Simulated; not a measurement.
# Pd4Pb2La4, PBE: a self-consistent calculation at fixed positions

Program: an electronic-structure code (development build), plane waves with its own PAW datasets. The cell is strained, with displaced atoms. It was generated, and needn't be a real material.

## Input

Lengths are in Å, energies in eV and positions fractional. Keys for the starting density, mixing and convergence are left out.

```yaml
crystal:
  lattice:
    - [8.194893, 0.083902, 0.016949]
    - [0.083902, 8.141, 0.000493]
    - [0.008385, 0.000244, 3.973982]
  atoms:
    - { symbol: Pd, position: [0.378796, 0.865168, 0.016865] }
    - { symbol: Pd, position: [0.129586, 0.374543, 0.030707] }
    - { symbol: Pd, position: [0.628117, 0.146042, 0.968134] }
    - { symbol: Pd, position: [0.86876, 0.626, 0.000641] }
    - { symbol: Pb, position: [0.987154, 0.992276, 0.051666] }
    - { symbol: Pb, position: [0.507204, 0.486679, 0.984977] }
    - { symbol: La, position: [0.188176, 0.671112, 0.523465] }
    - { symbol: La, position: [0.307506, 0.186043, 0.511406] }
    - { symbol: La, position: [0.808993, 0.326219, 0.479438] }
    - { symbol: La, position: [0.673683, 0.817877, 0.502661] }
kpoints:
  mp_grid: { grid: [3, 3, 5], shift: [0.0, 0.5, 0.5] }
magnetization:
  spin_polarized: false
scf:
  occupations: { method: fermi_dirac }
  lower_state_search: "off"
hamiltonian:
  pseudopotentials: { kind: paw }
  xc: pbe
basis:
  ecutwfc: 420
```

## Result

- Free energy: -76712.7256 eV per cell, -7671.2726 eV per atom (its zero depends on the PAW datasets)
- Energy extrapolated to zero smearing: -76712.6291 eV per cell
- Valence electrons: 144
- k-points at the start of the run: 23
- Spin: not polarised

Electrons near each atom are the smooth valence density's integral over a sphere (radii in Å: Pd 1.40, Pb 1.40, La 1.40). The spheres may overlap, only waves up to 11 Å⁻¹ are summed, and the values aren't ionic charges.

| Atom | Electrons |
|---|---|
| Pd 1 | 17.24 |
| Pd 2 | 17.30 |
| Pd 3 | 17.28 |
| Pd 4 | 17.27 |
| Pb 5 | 12.03 |
| Pb 6 | 12.08 |
| La 7 | 8.19 |
| La 8 | 8.21 |
| La 9 | 8.24 |
| La 10 | 8.20 |

Long-wave Fourier components of the smooth valence density, as its integral over the cell times exp(-iG·r), in electrons:

| h k l | d, Å | Re | Im |
|---|---|---|---|
| 1 0 0 | 8.194 | -1.59 | 1.86 |
| 0 1 0 | 8.140 | -3.53 | -1.33 |
| 1 1 0 | 5.835 | -11.4 | 1.07 |
| 1 -1 0 | 5.716 | -12.6 | -0.77 |
| 2 0 0 | 4.097 | 0.61 | -0.43 |
| 0 2 0 | 4.070 | -1.41 | 3.05 |
| 0 0 1 | 3.974 | 50.5 | -2.97 |
| 2 1 0 | 3.690 | -23.9 | 4.18 |
| 1 2 0 | 3.675 | 26.8 | -1.95 |
| 2 -1 0 | 3.630 | 28.1 | 1.26 |
| 1 -2 0 | 3.615 | -18.3 | 1.62 |
| 1 0 1 | 3.582 | -3.52 | -4.59 |
| 0 1 1 | 3.571 | -1.03 | -1.48 |
| 0 1 -1 | 3.571 | -2.19 | 0.57 |

This state isn't known to be the ground state.
